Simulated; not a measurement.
# Nb2O7K2Cr, PBEsol: a self-consistent calculation at fixed positions

Program: an electronic-structure code (development build), plane waves with its own PAW datasets. The cell is a slab in vacuum. It was generated, and needn't be a real material.

## Input

Lengths are in Å, energies in eV and positions fractional. Keys for the starting density, mixing and convergence are left out.

```yaml
crystal:
  lattice:
    - [3.891736, 0.0, 0.0]
    - [1.975073, 10.839765, 0.0]
    - [0.0, 0.0, 12.680356]
  atoms:
    - { symbol: Nb, position: [0.355123, 0.210374, 0.040457], spin: 1.0 }
    - { symbol: Nb, position: [0.575892, 0.819995, 0.096215], spin: 1.0 }
    - { symbol: O, position: [0.646908, 0.660208, 0.14093], spin: 0.0 }
    - { symbol: O, position: [0.302738, 0.378289, 0.028819], spin: 0.0 }
    - { symbol: O, position: [0.517839, 0.022339, 0.059279], spin: 0.0 }
    - { symbol: O, position: [0.575572, 0.881704, 0.250709], spin: 0.0 }
    - { symbol: O, position: [0.065458, 0.834122, 0.089899], spin: 0.0 }
    - { symbol: O, position: [0.402248, 0.225187, 0.213082], spin: 0.0 }
    - { symbol: O, position: [0.898888, 0.191894, 0.055575], spin: 0.0 }
    - { symbol: K, position: [0.139999, 0.669336, 0.292476], spin: 0.0 }
    - { symbol: K, position: [0.792235, 0.423493, 0.165225], spin: 0.0 }
    - { symbol: Cr, position: [0.000783, 0.037652, 0.21586], spin: 3.0 }
kpoints:
  mp_grid: { grid: [5, 2, 1], shift: [0.0, 0.5, 0.0] }
magnetization:
  spin_polarized: true
scf:
  occupations: { method: fermi_dirac, width: 0.0108 }
hamiltonian:
  pseudopotentials: { kind: paw }
  xc: pbesol
basis:
  ecutwfc: 420
```

## Result

- Free energy: -19298.2859 eV per cell, -1608.1905 eV per atom (its zero depends on the PAW datasets)
- Energy extrapolated to zero smearing: -19298.2859 eV per cell
- Valence electrons: 100
- k-points at the start of the run: 5
- Spin: collinear
- Total spin moment of the cell: about 4.0 μB

Electrons near each atom are the smooth valence density's integral over a sphere (radii in Å: Nb 1.40, O 0.95, K 1.40, Cr 1.40). The spheres may overlap, only waves up to 11 Å⁻¹ are summed, and the values aren't ionic charges. The spin moments are the program's own, from other spheres that don't overlap.

| Atom | Electrons | Spin moment, μB |
|---|---|---|
| Nb 1 | 12.05 | 0.01 |
| Nb 2 | 11.93 | 0.01 |
| O 3 | 5.69 | 0.00 |
| O 4 | 5.65 | -0.01 |
| O 5 | 5.59 | 0.03 |
| O 6 | 5.50 | -0.07 |
| O 7 | 5.74 | 0.01 |
| O 8 | 5.42 | -0.21 |
| O 9 | 5.76 | 0.01 |
| K 10 | 7.82 | 0.00 |
| K 11 | 7.88 | 0.00 |
| Cr 12 | 12.44 | 3.70 |

Long-wave Fourier components of the smooth valence density, as its integral over the cell times exp(-iG·r), in electrons:

| h k l | d, Å | Re | Im |
|---|---|---|---|
| 0 0 1 | 12.680 | 54.5 | -63.9 |
| 0 1 0 | 10.840 | 18.6 | -2.85 |
| 0 1 1 | 8.239 | 16.2 | -23.0 |
| 0 1 -1 | 8.239 | 4.95 | 2.07 |
| 0 0 2 | 6.340 | -3.95 | -46.5 |
| 0 1 2 | 5.473 | -4.34 | -22.4 |
| 0 1 -2 | 5.473 | 0.10 | -2.96 |
| 0 2 0 | 5.420 | -12.8 | 1.51 |
| 0 2 1 | 4.984 | -12.5 | 9.30 |
| 0 2 -1 | 4.984 | -10.3 | 2.65 |
| 0 0 3 | 4.227 | -3.35 | -12.1 |
| 0 2 2 | 4.120 | -4.99 | 11.5 |
| 0 2 -2 | 4.120 | -18.1 | -0.18 |
| 0 1 3 | 3.938 | -0.46 | -6.32 |

This state isn't known to be the ground state.
